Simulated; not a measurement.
# Nd2Si4Co2, PBE: a self-consistent calculation at fixed positions

Program: an electronic-structure code (development build), plane waves with its own PAW datasets. The cell is a known structure type with other elements put in, then strained and with its atoms displaced. It was generated, and needn't be a real material.

## Input

Lengths are in Å, energies in eV and positions fractional. Keys for the starting density, mixing and convergence are left out.

```yaml
crystal:
  lattice:
    - [4.060711, 4.8e-05, 0.000411]
    - [2.030257, -8.289875, -0.000666]
    - [-0.000407, -0.000423, -4.021256]
  atoms:
    - { symbol: Nd, position: [0.100634, 0.794485, 0.74216] }
    - { symbol: Nd, position: [0.884426, 0.210259, 0.257155] }
    - { symbol: Si, position: [0.25297, 0.486395, 0.252436] }
    - { symbol: Si, position: [0.748086, 0.501731, 0.760889] }
    - { symbol: Si, position: [0.454943, 0.087376, 0.767845] }
    - { symbol: Si, position: [0.544076, 0.916466, 0.256154] }
    - { symbol: Co, position: [0.688694, 0.634592, 0.264617] }
    - { symbol: Co, position: [0.2932, 0.361841, 0.749591] }
kpoints:
  mp_grid: { grid: [5, 2, 5], shift: [0.0, 0.0, 0.0] }
magnetization:
  spin_polarized: false
scf:
  occupations: { method: fermi_dirac }
  lower_state_search: "off"
hamiltonian:
  pseudopotentials: { kind: paw }
  xc: pbe
basis:
  ecutwfc: 420
```

## Result

- Free energy: -27460.5505 eV per cell, -3432.5688 eV per atom (its zero depends on the PAW datasets)
- Energy extrapolated to zero smearing: -27459.9968 eV per cell
- Valence electrons: 78
- k-points at the start of the run: 26
- Spin: not polarised

Electrons near each atom are the smooth valence density's integral over a sphere (radii in Å: Nd 1.40, Si 1.40, Co 1.39). The spheres may overlap, only waves up to 11 Å⁻¹ are summed, and the values aren't ionic charges.

| Atom | Electrons |
|---|---|
| Nd 1 | 11.58 |
| Nd 2 | 11.60 |
| Si 3 | 3.70 |
| Si 4 | 3.70 |
| Si 5 | 3.56 |
| Si 6 | 3.53 |
| Co 7 | 17.12 |
| Co 8 | 17.26 |

Long-wave Fourier components of the smooth valence density, as its integral over the cell times exp(-iG·r), in electrons:

| h k l | d, Å | Re | Im |
|---|---|---|---|
| 0 1 0 | 8.290 | -15.7 | -0.67 |
| 0 2 0 | 4.145 | -13.7 | 0.65 |
| 0 0 1 | 4.021 | -1.94 | 0.04 |
| 1 0 0 | 3.944 | 0.65 | 0.11 |
| 1 1 0 | 3.944 | -4.06 | -0.49 |
| 0 1 1 | 3.618 | 7.55 | -0.70 |
| 0 1 -1 | 3.618 | -6.18 | -1.49 |
| 1 -1 0 | 3.272 | 17.0 | 0.73 |
| 1 2 0 | 3.272 | 19.1 | 2.04 |
| 0 2 1 | 2.886 | -28.0 | 0.52 |
| 0 2 -1 | 2.886 | 29.5 | 1.33 |
| 1 0 -1 | 2.816 | -29.3 | -2.64 |
| 1 1 -1 | 2.816 | 26.6 | 2.54 |
| 1 1 1 | 2.816 | -26.6 | -0.72 |

This state isn't known to be the ground state.
